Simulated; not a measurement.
# DyRu3B2, PBE +U: a self-consistent calculation at fixed positions

Program: an electronic-structure code (development build), plane waves with its own PAW datasets. The cell is strained, with displaced atoms. It was generated, and needn't be a real material.

## Input

Lengths are in Å, energies in eV and positions fractional. Keys for the starting density, mixing and convergence are left out.

```yaml
crystal:
  lattice:
    - [5.164259, -0.015655, 0.042278]
    - [-2.595687, 4.625289, 0.048451]
    - [0.023208, 0.044111, 3.008552]
  atoms:
    - { symbol: Dy, position: [0.964731, 0.993017, 0.983145], spin: 5.0 }
    - { symbol: Ru, position: [0.47893, 0.993517, 0.492403], spin: -2.0 }
    - { symbol: Ru, position: [0.46332, 0.450044, 0.499429], spin: 2.0 }
    - { symbol: Ru, position: [0.979867, 0.511916, 0.4204], spin: -2.0 }
    - { symbol: B, position: [0.333233, 0.704865, 0.062501] }
    - { symbol: B, position: [0.648532, 0.311171, 0.980872] }
kpoints:
  mp_grid: { grid: [4, 4, 6], shift: [0.0, 0.5, 0.5] }
magnetization:
  spin_polarized: true
scf:
  occupations: { method: fermi_dirac }
hamiltonian:
  pseudopotentials: { kind: paw }
  xc: pbe
  hubbard:
    projectors: all-electron-ortho-atomic
    sites:
      - { species: Dy, l: f, u_eff: 5.73 }
      - { species: Ru, l: d, u_eff: 3.59 }
basis:
  ecutwfc: 420
```

## Result

- Free energy: -28542.9943 eV per cell, -4757.1657 eV per atom (its zero depends on the PAW datasets)
- Energy extrapolated to zero smearing: -28542.9510 eV per cell
- Valence electrons: 74
- k-points at the start of the run: 48
- Spin: collinear
- Total spin moment of the cell: about 4.8 μB

Electrons near each atom are the smooth valence density's integral over a sphere (radii in Å: Dy 1.40, Ru 1.40, B 1.15). The spheres may overlap, only waves up to 11 Å⁻¹ are summed, and the values aren't ionic charges. The spin moments are the program's own, from other spheres that don't overlap.

| Atom | Electrons | Spin moment, μB |
|---|---|---|
| Dy 1 | 17.96 | 5.04 |
| Ru 2 | 16.16 | -0.06 |
| Ru 3 | 15.82 | -0.12 |
| Ru 4 | 15.98 | -0.06 |
| B 5 | 3.61 | 0.00 |
| B 6 | 3.51 | 0.00 |

Long-wave Fourier components of the smooth valence density, as its integral over the cell times exp(-iG·r), in electrons:

| h k l | d, Å | Re | Im |
|---|---|---|---|
| 0 1 0 | 4.616 | 2.31 | -1.71 |
| 1 -1 0 | 4.519 | 0.51 | -2.26 |
| 1 0 0 | 4.495 | 0.72 | 0.37 |
| 0 0 1 | 3.007 | -12.9 | -4.30 |
| 1 -2 0 | 2.651 | 4.94 | 7.14 |
| 1 1 0 | 2.636 | 3.23 | 5.42 |
| 2 -1 0 | 2.582 | 4.08 | 2.61 |
| 0 1 1 | 2.555 | 17.8 | 6.93 |
| 1 0 1 | 2.533 | 18.1 | 2.20 |
| 1 -1 -1 | 2.504 | 16.9 | -1.00 |
| 1 -1 1 | 2.503 | 15.6 | 10.0 |
| 0 1 -1 | 2.486 | 15.8 | -2.64 |
| 1 0 -1 | 2.467 | 18.2 | 6.44 |
| 0 2 0 | 2.308 | 28.7 | 4.77 |

This state isn't known to be the ground state. An open f shell has many self-consistent states, and a run often ends in a higher one.
